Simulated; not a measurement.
# RbO2Nd, PBE: a self-consistent calculation at fixed positions

Program: an electronic-structure code (development build), plane waves with its own PAW datasets. The cell is a known structure type with other elements put in, then strained and with its atoms displaced. It was generated, and needn't be a real material.

## Input

Lengths are in Å, energies in eV and positions fractional. Keys for the starting density, mixing and convergence are left out.

```yaml
crystal:
  lattice:
    - [1.689834, 2.912737, -0.01507]
    - [-1.694227, 2.915274, 0.003344]
    - [-0.033167, -1.955403, 6.472008]
  atoms:
    - { symbol: Rb, position: [0.997887, 0.997802, 0.996945] }
    - { symbol: O, position: [0.207892, 0.232236, 0.672126] }
    - { symbol: O, position: [0.772255, 0.771352, 0.332755] }
    - { symbol: Nd, position: [0.498427, 0.519077, 0.506293] }
kpoints:
  mp_grid: { grid: [6, 6, 3], shift: [0.0, 0.0, 0.0] }
magnetization:
  spin_polarized: false
scf:
  occupations: { method: fermi_dirac }
  lower_state_search: "off"
hamiltonian:
  pseudopotentials: { kind: paw }
  xc: pbe
basis:
  ecutwfc: 420
```

## Result

- Free energy: -11736.1176 eV per cell, -2934.0294 eV per atom (its zero depends on the PAW datasets)
- Energy extrapolated to zero smearing: -11735.8939 eV per cell
- Valence electrons: 35
- k-points at the start of the run: 56
- Spin: not polarised

Electrons near each atom are the smooth valence density's integral over a sphere (radii in Å: Rb 1.40, O 0.95, Nd 1.40). The spheres may overlap, only waves up to 11 Å⁻¹ are summed, and the values aren't ionic charges.

| Atom | Electrons |
|---|---|
| Rb 1 | 7.55 |
| O 2 | 5.75 |
| O 3 | 5.72 |
| Nd 4 | 12.03 |

Long-wave Fourier components of the smooth valence density, as its integral over the cell times exp(-iG·r), in electrons:

| h k l | d, Å | Re | Im |
|---|---|---|---|
| 0 0 1 | 6.468 | -9.85 | 0.68 |
| 0 0 2 | 3.234 | 6.62 | -0.25 |
| 0 1 0 | 2.899 | -1.18 | 0.80 |
| 1 0 0 | 2.887 | -0.52 | 0.10 |
| 1 1 -1 | 2.883 | -0.69 | 0.57 |
| 1 0 -1 | 2.809 | 1.54 | -0.37 |
| 0 1 -1 | 2.798 | 1.71 | -0.53 |
| 1 1 0 | 2.788 | 1.50 | -0.98 |
| 0 1 1 | 2.515 | 14.7 | -0.88 |
| 1 1 -2 | 2.502 | 14.4 | 0.32 |
| 1 0 1 | 2.492 | 14.2 | 0.23 |
| 1 0 -2 | 2.348 | 3.57 | 0.03 |
| 0 1 -2 | 2.329 | 3.94 | 0.23 |
| 1 1 1 | 2.326 | 3.70 | 0.97 |

This state isn't known to be the ground state.
